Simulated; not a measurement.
# Sn4Cu4La2, HSE06: a self-consistent calculation at fixed positions

Program: an electronic-structure code (development build), plane waves with its own PAW datasets. The cell is strained, with displaced atoms. It was generated, and needn't be a real material.

## Input

Lengths are in Å, energies in eV and positions fractional. Keys for the starting density, mixing and convergence are left out.

```yaml
crystal:
  lattice:
    - [4.471448, 0.02348, 0.049022]
    - [0.02348, 4.5002, -0.088004]
    - [0.115407, -0.207176, 10.630793]
  atoms:
    - { symbol: Sn, position: [0.006533, 0.495507, 0.875508] }
    - { symbol: Sn, position: [0.514414, 0.994532, 0.120229] }
    - { symbol: Cu, position: [0.997595, 0.504364, 0.630838] }
    - { symbol: Cu, position: [0.505168, 0.998016, 0.367878] }
    - { symbol: La, position: [0.987686, 0.505627, 0.239039] }
    - { symbol: La, position: [0.504249, 0.005031, 0.762352] }
    - { symbol: Sn, position: [0.007019, 0.002564, 0.498042] }
    - { symbol: Sn, position: [0.491797, 0.499884, 0.501207] }
    - { symbol: Cu, position: [0.999537, 0.991031, 0.999825] }
    - { symbol: Cu, position: [0.516404, 0.491029, 0.999718] }
kpoints:
  mp_grid: { grid: [3, 3, 1], shift: [0, 0, 0] }
magnetization:
  spin_polarized: false
scf:
  occupations: { method: fermi_dirac, width: 0.015 }
hamiltonian:
  pseudopotentials: { kind: paw }
  xc: hse06
basis:
  ecutwfc: 420
```

## Result

The hybrid ran on the mesh above. Its free energy and density were then corrected to a 4×4×2 mesh, by adding the change that a PBE run showed between the two meshes.

- Free energy: -63124.3619 eV per cell, -6312.4362 eV per atom (its zero depends on the PAW datasets)
- Valence electrons: 154
- k-points at the start of the run: 5
- Spin: not polarised

Electrons near each atom are the smooth valence density's integral over a sphere (radii in Å: Sn 1.40, Cu 1.40, La 1.40). The spheres may overlap, only waves up to 11 Å⁻¹ are summed, and the values aren't ionic charges.

| Atom | Electrons |
|---|---|
| Sn 1 | 12.47 |
| Sn 2 | 12.47 |
| Cu 3 | 18.70 |
| Cu 4 | 18.68 |
| La 5 | 8.08 |
| La 6 | 8.09 |
| Sn 7 | 12.37 |
| Sn 8 | 12.38 |
| Cu 9 | 18.67 |
| Cu 10 | 18.67 |

Long-wave Fourier components of the smooth valence density, as its integral over the cell times exp(-iG·r), in electrons:

| h k l | d, Å | Re | Im |
|---|---|---|---|
| 0 0 1 | 10.623 | 5.98 | 0.14 |
| 0 0 2 | 5.311 | 40.4 | 0.35 |
| 0 1 0 | 4.497 | 0.01 | 0.59 |
| 1 0 0 | 4.470 | 0.11 | 2.79 |
| 0 1 -1 | 4.201 | -0.34 | 26.3 |
| 1 0 1 | 4.153 | 1.22 | 28.7 |
| 1 0 -1 | 4.088 | -1.70 | -23.5 |
| 0 1 1 | 4.084 | 1.02 | -26.7 |
| 0 0 3 | 3.541 | 22.6 | -0.18 |
| 0 1 -2 | 3.501 | -0.62 | -14.6 |
| 1 0 2 | 3.458 | 0.82 | -13.5 |
| 1 0 -2 | 3.384 | -1.11 | 14.0 |
| 0 1 2 | 3.368 | 1.09 | 14.2 |
| 1 1 0 | 3.188 | -8.55 | 1.27 |

This state isn't known to be the ground state.
